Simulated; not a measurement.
# Mn2Sn2O6, a composed functional: a self-consistent calculation at fixed positions

Program: an electronic-structure code (development build), plane waves with its own PAW datasets. The cell is strained, with displaced atoms. It was generated, and needn't be a real material.

## Input

Lengths are in Å, energies in eV and positions fractional. Keys for the starting density, mixing and convergence are left out.

```yaml
crystal:
  lattice:
    - [-0.006409, -3.030652, 4.425421]
    - [2.508851, -1.70734, -4.427199]
    - [3.238726, 1.709858, 4.420603]
  atoms:
    - { symbol: Mn, position: [0.634879, 0.362332, 0.094636] }
    - { symbol: Mn, position: [0.378381, 0.644427, 0.89466] }
    - { symbol: Sn, position: [0.846561, 0.161018, 0.442034] }
    - { symbol: Sn, position: [0.141257, 0.852314, 0.547224] }
    - { symbol: O, position: [0.044255, 0.566472, 0.753712] }
    - { symbol: O, position: [0.44649, 0.205744, 0.719616] }
    - { symbol: O, position: [0.780418, 0.943856, 0.730255] }
    - { symbol: O, position: [0.965683, 0.427477, 0.251884] }
    - { symbol: O, position: [0.568877, 0.781117, 0.264482] }
    - { symbol: O, position: [0.212723, 0.058533, 0.283764] }
kpoints:
  mp_grid: { grid: [2, 2, 2], shift: [0, 0, 0] }
magnetization:
  spin_polarized: false
scf:
  occupations: { method: fermi_dirac }
hamiltonian:
  pseudopotentials: { kind: paw }
  xc:
    exchange: pbe
    correlation: pbe
    exx: { coeff: 0.315, omega: 0.153 }
basis:
  ecutwfc: 420
```

## Result

The hybrid ran on the mesh above. Its free energy and density were then corrected to a 4×4×4 mesh, by adding the change that a PBE run showed between the two meshes.

- Free energy: -23249.9034 eV per cell, -2324.9903 eV per atom (its zero depends on the PAW datasets)
- Valence electrons: 94
- k-points at the start of the run: 8
- Spin: not polarised

Electrons near each atom are the smooth valence density's integral over a sphere (radii in Å: Mn 1.40, Sn 1.40, O 0.95). The spheres may overlap, only waves up to 11 Å⁻¹ are summed, and the values aren't ionic charges.

| Atom | Electrons |
|---|---|
| Mn 1 | 14.05 |
| Mn 2 | 14.09 |
| Sn 3 | 13.00 |
| Sn 4 | 12.83 |
| O 5 | 5.73 |
| O 6 | 5.80 |
| O 7 | 5.80 |
| O 8 | 5.82 |
| O 9 | 5.77 |
| O 10 | 5.79 |

Long-wave Fourier components of the smooth valence density, as its integral over the cell times exp(-iG·r), in electrons:

| h k l | d, Å | Re | Im |
|---|---|---|---|
| 0 0 1 | 4.838 | -3.26 | 0.00 |
| 0 1 0 | 4.425 | -1.08 | -0.30 |
| 1 -1 1 | 4.425 | -1.92 | 0.77 |
| 1 0 0 | 4.421 | -1.93 | 1.41 |
| 1 -1 0 | 3.918 | -11.9 | 0.10 |
| 0 1 -1 | 3.909 | -10.4 | 0.78 |
| 1 0 1 | 3.909 | -11.6 | -0.25 |
| 0 1 1 | 2.861 | -31.9 | 0.86 |
| 1 0 -1 | 2.860 | -28.6 | 2.24 |
| 1 -1 2 | 2.858 | -29.5 | -3.48 |
| 1 -2 1 | 2.684 | 22.3 | 3.43 |
| 2 -1 1 | 2.682 | 21.8 | 2.26 |
| 1 1 0 | 2.679 | 21.2 | -1.17 |
| 1 -1 -1 | 2.465 | 5.31 | 1.02 |

This state isn't known to be the ground state.
